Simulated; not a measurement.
# Be2, PBE: a self-consistent calculation at fixed positions

Program: an electronic-structure code (development build), plane waves with its own PAW datasets. The system is an isolated atom, molecule or cluster in a periodic box.

## Input

Lengths are in Å, energies in eV and positions fractional. Keys for the starting density, mixing and convergence are left out.

```yaml
crystal:
  lattice:
    - [12.382852, 0.0, 0.0]
    - [0.0, 12.382852, 0.0]
    - [0.0, 0.0, 12.382852]
  atoms:
    - { symbol: Be, position: [0.5, 0.5, 0.42509283], spin: 1.0 }
    - { symbol: Be, position: [0.5, 0.5, 0.57490717], spin: 1.0 }
kpoints:
  mp_grid: { grid: [1, 1, 1], shift: [0.0, 0.0, 0.0] }
magnetization:
  spin_polarized: true
scf:
  occupations: { method: gaussian, width: 0.0576 }
hamiltonian:
  pseudopotentials: { kind: paw }
  xc: pbe
basis:
  ecutwfc: 420
```

## Result

- Free energy: -177.9238 eV per cell, -88.9619 eV per atom (its zero depends on the PAW datasets)
- Energy extrapolated to zero smearing: -177.9238 eV per cell
- Valence electrons: 4
- k-points at the start of the run: 1 (the crystal's symmetry wasn't imposed)
- Spin: collinear, with every site's spin moment under 0.01 μB

Electrons near each atom are the smooth valence density's integral over a sphere (radii in Å: Be 1.31). The spheres may overlap, only waves up to 11 Å⁻¹ are summed, and the values aren't ionic charges.

| Atom | Electrons |
|---|---|
| Be 1 | 1.39 |
| Be 2 | 1.39 |

Long-wave Fourier components of the smooth valence density, as its integral over the cell times exp(-iG·r), in electrons:

| h k l | d, Å | Re | Im |
|---|---|---|---|
| 0 0 1 | 12.383 | -3.21 | 0.00 |
| 0 1 0 | 12.383 | -3.66 | 0.00 |
| 1 0 0 | 12.383 | -3.66 | 0.00 |
| 0 1 1 | 8.756 | 2.96 | 0.00 |
| 0 1 -1 | 8.756 | 2.96 | 0.00 |
| 1 0 1 | 8.756 | 2.96 | 0.00 |
| 1 0 -1 | 8.756 | 2.96 | 0.00 |
| 1 1 0 | 8.756 | 3.42 | 0.00 |
| 1 -1 0 | 8.756 | 3.31 | 0.00 |
| 1 1 1 | 7.149 | -2.77 | 0.00 |
| 1 1 -1 | 7.149 | -2.77 | 0.00 |
| 1 -1 1 | 7.149 | -2.68 | 0.00 |
| 1 -1 -1 | 7.149 | -2.68 | 0.00 |
| 0 0 2 | 6.191 | 1.61 | 0.00 |

This state isn't known to be the ground state.
